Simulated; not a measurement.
# S2LaRb, PBE with spin-orbit coupling: a self-consistent calculation at fixed positions

Program: an electronic-structure code (development build), plane waves with its own PAW datasets. The cell is a known structure type with other elements put in, at an estimated volume. It was generated, and needn't be a real material.

## Input

Lengths are in Å, energies in eV and positions fractional. Keys for the starting density, mixing and convergence are left out.

```yaml
crystal:
  lattice:
    - [4.314415, 0.0, 0.0]
    - [-2.157207, 3.736394, 0.0]
    - [0.0, -2.490926, 7.694862]
  atoms:
    - { symbol: S, position: [0.2351, 0.4702, 0.7053] }
    - { symbol: S, position: [0.7649, 0.5298, 0.2947] }
    - { symbol: La, position: [0.5, 0.0, 0.5] }
    - { symbol: Rb, position: [0.0, 0.0, 0.0] }
kpoints:
  mp_grid: { grid: [5, 5, 3], shift: [0.0, 0.5, 0.0] }
magnetization:
  noncollinear: true
  spin_orbit: true
scf:
  occupations: { method: fermi_dirac }
hamiltonian:
  pseudopotentials: { kind: paw_fr }
  xc: pbe
basis:
  ecutwfc: 420
```

## Result

- Free energy: -11335.0162 eV per cell, -2833.7540 eV per atom (its zero depends on the PAW datasets)
- Energy extrapolated to zero smearing: -11335.0162 eV per cell
- Valence electrons: 32
- k-points at the start of the run: 24
- Spin: spinor wavefunctions, with every site's spin moment under 0.01 μB

Electrons near each atom are the smooth valence density's integral over a sphere (radii in Å: S 1.32, La 1.40, Rb 1.40). The spheres may overlap, only waves up to 11 Å⁻¹ are summed, and the values aren't ionic charges.

| Atom | Electrons |
|---|---|
| S 1 | 5.33 |
| S 2 | 5.33 |
| La 3 | 8.13 |
| Rb 4 | 7.47 |

Long-wave Fourier components of the smooth valence density, as its integral over the cell times exp(-iG·r), in electrons:

| h k l | d, Å | Re | Im |
|---|---|---|---|
| 0 0 1 | 7.695 | -4.39 | 0.00 |
| 0 0 2 | 3.847 | 4.61 | 0.00 |
| 0 1 -1 | 3.688 | 0.60 | 0.00 |
| 1 -1 0 | 3.688 | 0.60 | 0.00 |
| 1 0 0 | 3.688 | 0.60 | 0.00 |
| 0 1 0 | 3.555 | 3.35 | 0.00 |
| 1 -1 1 | 3.555 | 3.35 | 0.00 |
| 1 0 -1 | 3.555 | 3.35 | 0.00 |
| 0 1 -2 | 3.136 | 14.2 | 0.00 |
| 1 -1 -1 | 3.136 | 14.2 | 0.00 |
| 1 0 1 | 3.136 | 14.2 | 0.00 |
| 0 1 1 | 2.904 | 2.50 | 0.00 |
| 1 -1 2 | 2.904 | 2.50 | 0.00 |
| 1 0 -2 | 2.904 | 2.50 | 0.00 |

This state isn't known to be the ground state.
